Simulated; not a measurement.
# Au2I5PdCs2, PBEsol: a self-consistent calculation at fixed positions

Program: an electronic-structure code (development build), plane waves with its own PAW datasets. The cell is a crystal's, with a point defect. It was generated, and needn't be a real material.

## Input

Lengths are in Å, energies in eV and positions fractional. Keys for the starting density, mixing and convergence are left out.

```yaml
crystal:
  lattice:
    - [0.034078, 7.837938, -0.027691]
    - [7.8728, 0.034078, -0.012838]
    - [3.962809, 3.956218, -5.739284]
  atoms:
    - { symbol: Au, position: [0.00357, 0.987641, 0.001826] }
    - { symbol: Au, position: [0.499473, 0.490964, 0.006598] }
    - { symbol: I, position: [0.232136, 0.224048, 0.990038] }
    - { symbol: I, position: [0.220183, 0.764385, 0.002793] }
    - { symbol: I, position: [0.760782, 0.764877, 0.001331] }
    - { symbol: Pd, position: [0.769465, 0.229972, 0.996881] }
    - { symbol: I, position: [0.718408, 0.713157, 0.566441] }
    - { symbol: I, position: [0.284185, 0.287855, 0.418597] }
    - { symbol: Cs, position: [0.748743, 0.252981, 0.491071] }
    - { symbol: Cs, position: [0.235642, 0.750503, 0.512079] }
kpoints:
  mp_grid: { grid: [3, 3, 3], shift: [0.0, 0.5, 0.5] }
magnetization:
  spin_polarized: false
scf:
  occupations: { method: fermi_dirac }
  lower_state_search: "off"
hamiltonian:
  pseudopotentials: { kind: paw }
  xc: pbesol
total_charge: 1
basis:
  ecutwfc: 420
```

## Result

- Free energy: -81264.5969 eV per cell, -8126.4597 eV per atom (its zero depends on the PAW datasets)
- Energy extrapolated to zero smearing: -81264.5449 eV per cell
- Valence electrons: 158
- k-points at the start of the run: 14
- Spin: not polarised

Electrons near each atom are the smooth valence density's integral over a sphere (radii in Å: Au 1.40, I 1.40, Pd 1.40, Cs 1.40). The spheres may overlap, only waves up to 11 Å⁻¹ are summed, and the values aren't ionic charges.

| Atom | Electrons |
|---|---|
| Au 1 | 18.07 |
| Au 2 | 18.06 |
| I 3 | 15.09 |
| I 4 | 15.16 |
| I 5 | 15.07 |
| Pd 6 | 16.95 |
| I 7 | 15.12 |
| I 8 | 15.22 |
| Cs 9 | 6.66 |
| Cs 10 | 6.66 |

Long-wave Fourier components of the smooth valence density, as its integral over the cell times exp(-iG·r), in electrons:

| h k l | d, Å | Re | Im |
|---|---|---|---|
| 0 1 1 | 6.495 | 1.18 | -0.31 |
| 1 0 1 | 6.487 | 0.64 | 1.37 |
| 0 1 0 | 6.475 | 0.11 | -0.68 |
| 1 0 0 | 6.444 | 1.86 | 1.13 |
| 0 0 1 | 5.719 | 53.2 | -1.11 |
| 1 1 1 | 5.579 | 50.9 | 0.85 |
| 1 -1 0 | 5.530 | 48.2 | -3.81 |
| 1 1 2 | 4.008 | 18.6 | -2.78 |
| 1 -1 1 | 3.981 | 14.8 | -3.01 |
| 1 1 0 | 3.979 | 17.3 | 2.11 |
| 1 -1 -1 | 3.970 | 14.4 | -0.47 |
| 0 2 1 | 3.936 | 12.9 | 0.22 |
| 2 0 1 | 3.919 | 12.8 | -2.67 |
| 1 0 2 | 3.438 | 20.5 | 3.78 |

This state isn't known to be the ground state.
